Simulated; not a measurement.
# I2Na2O4H8, PBE: a self-consistent calculation at fixed positions

Program: an electronic-structure code (development build), plane waves with its own PAW datasets. The cell is strained, with displaced atoms. It was generated, and needn't be a real material.

## Input

Lengths are in Å, energies in eV and positions fractional. Keys for the starting density, mixing and convergence are left out.

```yaml
crystal:
  lattice:
    - [6.000313, -0.055389, 0.095394]
    - [-3.047008, 6.698631, -0.060283]
    - [-0.915937, -3.200783, 6.547835]
  atoms:
    - { symbol: I, position: [0.144091, 0.871076, 0.231384] }
    - { symbol: I, position: [0.850211, 0.112867, 0.765885] }
    - { symbol: Na, position: [0.814694, 0.643003, 0.475044] }
    - { symbol: Na, position: [0.170419, 0.354216, 0.521494] }
    - { symbol: O, position: [0.382143, 0.514537, 0.291123] }
    - { symbol: O, position: [0.637664, 0.498449, 0.72784] }
    - { symbol: O, position: [0.221195, 0.709563, 0.706637] }
    - { symbol: O, position: [0.787196, 0.281503, 0.286999] }
    - { symbol: H, position: [0.381728, 0.84955, 0.727775] }
    - { symbol: H, position: [0.60797, 0.146899, 0.260563] }
    - { symbol: H, position: [0.202859, 0.732639, 0.853029] }
    - { symbol: H, position: [0.78654, 0.260302, 0.157833] }
    - { symbol: H, position: [0.276242, 0.379054, 0.150639] }
    - { symbol: H, position: [0.720157, 0.618203, 0.838491] }
    - { symbol: H, position: [0.329809, 0.634059, 0.291842] }
    - { symbol: H, position: [0.643505, 0.366011, 0.708288] }
kpoints:
  mp_grid: { grid: [4, 3, 3], shift: [0.0, 0.5, 0.0] }
magnetization:
  spin_polarized: false
scf:
  occupations: { method: gaussian, width: 0.0256 }
  lower_state_search: "off"
hamiltonian:
  pseudopotentials: { kind: paw }
  xc: pbe
basis:
  ecutwfc: 420
```

## Result

- Free energy: -20401.7624 eV per cell, -1275.1102 eV per atom (its zero depends on the PAW datasets)
- Energy extrapolated to zero smearing: -20401.7624 eV per cell
- Valence electrons: 84
- k-points at the start of the run: 19
- Spin: not polarised

Electrons near each atom are the smooth valence density's integral over a sphere (radii in Å: I 1.40, Na 1.40, O 0.95, H 0.66). The spheres may overlap, only waves up to 11 Å⁻¹ are summed, and the values aren't ionic charges.

| Atom | Electrons |
|---|---|
| I 1 | 15.12 |
| I 2 | 15.12 |
| Na 3 | 8.25 |
| Na 4 | 8.25 |
| O 5 | 5.87 |
| O 6 | 6.13 |
| O 7 | 5.88 |
| O 8 | 5.99 |
| H 9 | 0.93 |
| H 10 | 0.87 |
| H 11 | 0.85 |
| H 12 | 1.23 |
| H 13 | 0.89 |
| H 14 | 1.40 |
| H 15 | 0.86 |
| H 16 | 1.08 |

Long-wave Fourier components of the smooth valence density, as its integral over the cell times exp(-iG·r), in electrons:

| h k l | d, Å | Re | Im |
|---|---|---|---|
| 0 0 1 | 6.556 | -16.8 | -0.06 |
| 0 1 0 | 5.987 | -3.84 | 1.41 |
| 0 1 -1 | 5.903 | 4.89 | -0.61 |
| 1 -1 0 | 5.486 | -2.18 | 0.78 |
| 1 0 0 | 5.187 | 16.7 | 0.97 |
| 1 0 -1 | 4.838 | 13.8 | 0.41 |
| 1 -1 1 | 4.396 | -23.9 | -0.21 |
| 1 -1 -1 | 4.040 | 12.1 | -1.85 |
| 0 1 1 | 3.685 | 19.9 | 0.45 |
| 0 1 -2 | 3.626 | -16.3 | 0.25 |
| 1 0 1 | 3.578 | -17.7 | -0.14 |
| 1 1 -1 | 3.535 | 12.3 | 1.34 |
| 1 -2 1 | 3.511 | -21.9 | 2.55 |
| 1 -2 0 | 3.428 | -35.3 | 0.82 |

This state isn't known to be the ground state.
